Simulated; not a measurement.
# CrCaF6, PBE with spin-orbit coupling: a self-consistent calculation at fixed positions

Program: an electronic-structure code (development build), plane waves with its own PAW datasets. The cell is strained, with displaced atoms. It was generated, and needn't be a real material.

## Input

Lengths are in Å, energies in eV and positions fractional. Keys for the starting density, mixing and convergence are left out.

```yaml
crystal:
  lattice:
    - [2.482255, 4.562678, -0.091359]
    - [-2.663171, 4.66713, -0.046523]
    - [0.020665, -3.146984, 4.782412]
  atoms:
    - { symbol: Cr, position: [0.000172, 0.028389, 0.054244], spin: 3, spin_axis: [0.47782, 0.87828, -0.01759] }
    - { symbol: Ca, position: [0.462663, 0.555966, 0.51545] }
    - { symbol: F, position: [0.201654, 0.6427, 0.771939] }
    - { symbol: F, position: [0.976721, 0.20544, 0.811676] }
    - { symbol: F, position: [0.602367, 0.925508, 0.735106] }
    - { symbol: F, position: [0.802868, 0.385757, 0.257305] }
    - { symbol: F, position: [0.06878, 0.792422, 0.261236] }
    - { symbol: F, position: [0.423571, 0.069886, 0.253042] }
kpoints:
  mp_grid: { grid: [4, 4, 4], shift: [0.5, 0.5, 0.5] }
magnetization:
  noncollinear: true
  spin_orbit: true
scf:
  occupations: { method: gaussian, width: 0.065 }
hamiltonian:
  pseudopotentials: { kind: paw_fr }
  xc: pbe
basis:
  ecutwfc: 420
```

## Result

- Free energy: -10050.9041 eV per cell, -1256.3630 eV per atom (its zero depends on the PAW datasets)
- Energy extrapolated to zero smearing: -10050.9029 eV per cell
- Valence electrons: 66
- k-points at the start of the run: 64
- Spin: spinor wavefunctions
- Total spin moment of the cell: about (1.8, -0.5, -0.7) μB

Electrons near each atom are the smooth valence density's integral over a sphere (radii in Å: Cr 1.40, Ca 1.40, F 0.96). The spheres may overlap, only waves up to 11 Å⁻¹ are summed, and the values aren't ionic charges. The spin moments are the program's own, under a smooth weight round each atom that overlaps its neighbours', so an atom can show some of a neighbour's spin and they needn't add up to the total.

| Atom | Electrons | Spin moment (x, y, z), μB |
|---|---|---|
| Cr 1 | 14.01 | 1.65, -0.43, -0.66 |
| Ca 2 | 8.76 | 0.00, 0.00, 0.00 |
| F 3 | 6.67 | 0.03, -0.01, -0.01 |
| F 4 | 6.63 | 0.06, -0.01, -0.02 |
| F 5 | 6.69 | 0.05, -0.01, -0.02 |
| F 6 | 6.71 | 0.17, -0.04, -0.07 |
| F 7 | 6.72 | 0.10, -0.03, -0.04 |
| F 8 | 6.65 | 0.09, -0.02, -0.03 |

Long-wave Fourier components of the smooth valence density, as its integral over the cell times exp(-iG·r), in electrons:

| h k l | d, Å | Re | Im |
|---|---|---|---|
| 0 0 1 | 4.734 | 5.05 | -3.42 |
| 1 1 -1 | 4.425 | 7.62 | 0.61 |
| 0 1 0 | 4.351 | 10.2 | 1.54 |
| 1 0 0 | 4.181 | 9.04 | -2.62 |
| 0 1 -1 | 3.841 | 19.0 | -2.67 |
| 1 1 0 | 3.815 | 16.6 | -3.20 |
| 1 0 -1 | 3.801 | 16.9 | 4.30 |
| 1 1 -2 | 2.855 | 11.6 | 0.21 |
| 0 1 1 | 2.805 | 9.60 | -7.85 |
| 1 0 1 | 2.728 | 16.8 | -2.54 |
| 1 2 -1 | 2.686 | -1.43 | -2.27 |
| 2 1 -1 | 2.593 | -0.09 | 3.88 |
| 1 -1 0 | 2.571 | -2.12 | 4.06 |
| 1 0 -2 | 2.422 | -2.03 | -1.14 |

This state isn't known to be the ground state.
